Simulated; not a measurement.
# Al2P2, PBE: a self-consistent calculation at fixed positions

Program: an electronic-structure code (development build), plane waves with its own PAW datasets. The cell is strained, with displaced atoms. It was generated, and needn't be a real material.

## Input

Lengths are in Å, energies in eV and positions fractional. Keys for the starting density, mixing and convergence are left out.

```yaml
crystal:
  lattice:
    - [-2.722662, 5.43885, 2.671261]
    - [2.692062, -0.043291, 2.727242]
    - [2.702339, 2.736047, -0.053567]
  atoms:
    - { symbol: Al, position: [0.017083, 0.989895, 0.954794] }
    - { symbol: Al, position: [0.491734, 0.513357, 0.003059] }
    - { symbol: P, position: [0.13924, 0.393221, 0.232466] }
    - { symbol: P, position: [0.60514, 0.872769, 0.282714] }
kpoints:
  mp_grid: { grid: [3, 5, 6], shift: [0.0, 0.0, 0.0] }
magnetization:
  spin_polarized: false
scf:
  occupations: { method: fermi_dirac }
  lower_state_search: "off"
hamiltonian:
  pseudopotentials: { kind: paw }
  xc: pbe
basis:
  ecutwfc: 420
```

## Result

- Free energy: -2588.3942 eV per cell, -647.0986 eV per atom (its zero depends on the PAW datasets)
- Energy extrapolated to zero smearing: -2588.3942 eV per cell
- Valence electrons: 16
- k-points at the start of the run: 46
- Spin: not polarised

Electrons near each atom are the smooth valence density's integral over a sphere (radii in Å: Al 1.40, P 1.39). The spheres may overlap, only waves up to 11 Å⁻¹ are summed, and the values aren't ionic charges.

| Atom | Electrons |
|---|---|
| Al 1 | 2.22 |
| Al 2 | 2.52 |
| P 3 | 4.87 |
| P 4 | 4.72 |

Long-wave Fourier components of the smooth valence density, as its integral over the cell times exp(-iG·r), in electrons:

| h k l | d, Å | Re | Im |
|---|---|---|---|
| 1 0 0 | 6.260 | -0.65 | -0.93 |
| 1 0 1 | 3.326 | 0.11 | -0.10 |
| 0 1 0 | 3.318 | -0.25 | 0.29 |
| 0 1 1 | 3.251 | -0.36 | 0.04 |
| 0 0 1 | 3.188 | 1.02 | -4.09 |
| 1 -1 0 | 3.172 | 0.92 | 4.21 |
| 2 0 0 | 3.130 | 1.27 | -4.04 |
| 1 1 1 | 3.107 | 1.43 | 4.10 |
| 1 1 0 | 2.739 | -2.26 | 0.07 |
| 2 0 1 | 2.738 | -2.30 | 0.08 |
| 1 -1 -1 | 2.705 | -2.20 | -0.37 |
| 1 0 -1 | 2.521 | 0.45 | -0.51 |
| 2 -1 0 | 2.508 | 0.26 | -0.33 |
| 2 1 1 | 2.472 | 0.21 | -0.20 |

This state isn't known to be the ground state.
